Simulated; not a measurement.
# H2Pt2Zr2, r2SCAN: a self-consistent calculation at fixed positions

Program: an electronic-structure code (development build), plane waves with its own PAW datasets. The cell is a known structure type with other elements put in, then strained and with its atoms displaced. It was generated, and needn't be a real material.

## Input

Lengths are in Å, energies in eV and positions fractional. Keys for the starting density, mixing and convergence are left out.

```yaml
crystal:
  lattice:
    - [3.477805, -0.06907, -0.046589]
    - [1.844681, -5.33519, -0.008939]
    - [0.05622, 0.011311, -4.108853]
  atoms:
    - { symbol: H, position: [0.22857, 0.567565, 0.797091] }
    - { symbol: H, position: [0.767744, 0.457548, 0.250154] }
    - { symbol: Pt, position: [0.58541, 0.893283, 0.765657] }
    - { symbol: Pt, position: [0.423738, 0.125081, 0.25455] }
    - { symbol: Zr, position: [0.870959, 0.285933, 0.758958] }
    - { symbol: Zr, position: [0.161746, 0.730348, 0.26314] }
kpoints:
  mp_grid: { grid: [6, 4, 5], shift: [0.5, 0.5, 0.5] }
magnetization:
  spin_polarized: false
scf:
  occupations: { method: fermi_dirac }
  lower_state_search: "off"
hamiltonian:
  pseudopotentials: { kind: paw }
  xc: r2scan
basis:
  ecutwfc: 500
```

## Result

- Free energy: -33498.7708 eV per cell, -5583.1285 eV per atom (its zero depends on the PAW datasets)
- Energy extrapolated to zero smearing: -33498.7216 eV per cell
- Valence electrons: 62
- k-points at the start of the run: 60
- Spin: not polarised

Electrons near each atom are the smooth valence density's integral over a sphere (radii in Å: H 0.66, Pt 1.40, Zr 1.40). The spheres may overlap, only waves up to 11 Å⁻¹ are summed, and the values aren't ionic charges.

| Atom | Electrons |
|---|---|
| H 1 | 0.66 |
| H 2 | 0.66 |
| Pt 3 | 17.61 |
| Pt 4 | 17.61 |
| Zr 5 | 10.12 |
| Zr 6 | 10.13 |

Long-wave Fourier components of the smooth valence density, as its integral over the cell times exp(-iG·r), in electrons:

| h k l | d, Å | Re | Im |
|---|---|---|---|
| 0 1 0 | 5.297 | 17.8 | -1.01 |
| 0 0 1 | 4.108 | 0.99 | -0.09 |
| 1 1 0 | 3.341 | -14.1 | 0.61 |
| 1 0 0 | 3.263 | -12.4 | -0.23 |
| 0 1 -1 | 3.256 | 3.71 | -0.12 |
| 0 1 1 | 3.236 | -2.86 | 0.44 |
| 0 2 0 | 2.649 | -6.30 | 0.56 |
| 1 1 1 | 2.623 | 9.36 | -1.87 |
| 1 0 1 | 2.590 | -16.0 | 2.04 |
| 1 1 -1 | 2.562 | -10.5 | 0.82 |
| 1 2 0 | 2.528 | -18.8 | 3.22 |
| 1 0 -1 | 2.522 | 14.4 | -0.16 |
| 1 -1 0 | 2.429 | -13.8 | 0.19 |
| 0 2 -1 | 2.232 | 17.4 | -0.88 |

This state isn't known to be the ground state.
